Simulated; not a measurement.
# Cl, r2SCAN: a self-consistent calculation at fixed positions

Program: an electronic-structure code (development build), plane waves with its own PAW datasets. The system is an isolated atom, molecule or cluster in a periodic box.

## Input

Lengths are in Å, energies in eV and positions fractional. Keys for the starting density, mixing and convergence are left out.

```yaml
crystal:
  lattice:
    - [9.450763, 0.0, 0.0]
    - [0.0, 9.388392, 0.0]
    - [0.0, 0.0, 9.173249]
  atoms:
    - { symbol: Cl, position: [0.424475, 0.971127, 0.63174] }
kpoints:
  mp_grid: { grid: [1, 1, 1], shift: [0.0, 0.0, 0.0] }
magnetization:
  spin_polarized: false
scf:
  occupations: { method: fermi_dirac }
  lower_state_search: "off"
hamiltonian:
  pseudopotentials: { kind: paw }
  xc: r2scan
basis:
  ecutwfc: 500
```

## Result

- Free energy: -1081.8344 eV per cell, -1081.8344 eV per atom (its zero depends on the PAW datasets)
- Energy extrapolated to zero smearing: -1081.6992 eV per cell
- Valence electrons: 7
- k-points at the start of the run: 1
- Spin: not polarised

Electrons near each atom are the smooth valence density's integral over a sphere (radii in Å: Cl 1.28). The spheres may overlap, only waves up to 11 Å⁻¹ are summed, and the values aren't ionic charges.

| Atom | Electrons |
|---|---|
| Cl 1 | 5.83 |

Long-wave Fourier components of the smooth valence density, as its integral over the cell times exp(-iG·r), in electrons:

| h k l | d, Å | Re | Im |
|---|---|---|---|
| 1 0 0 | 9.451 | -5.77 | -2.96 |
| 0 1 0 | 9.388 | 6.37 | 1.17 |
| 0 0 1 | 9.173 | -4.37 | 4.76 |
| 1 1 0 | 6.660 | -4.77 | -3.67 |
| 1 -1 0 | 6.660 | -5.76 | -1.74 |
| 1 0 1 | 6.582 | 5.62 | -2.07 |
| 1 0 -1 | 6.582 | 1.59 | 5.78 |
| 0 1 1 | 6.561 | -4.78 | 3.61 |
| 0 1 -1 | 6.561 | -3.19 | -5.07 |
| 1 1 1 | 5.390 | 5.48 | -0.95 |
| 1 1 -1 | 5.390 | 0.48 | 5.54 |
| 1 -1 1 | 5.390 | 4.78 | -2.83 |
| 1 -1 -1 | 5.390 | 2.42 | 5.01 |
| 2 0 0 | 4.725 | 3.02 | 4.22 |

This state isn't known to be the ground state.
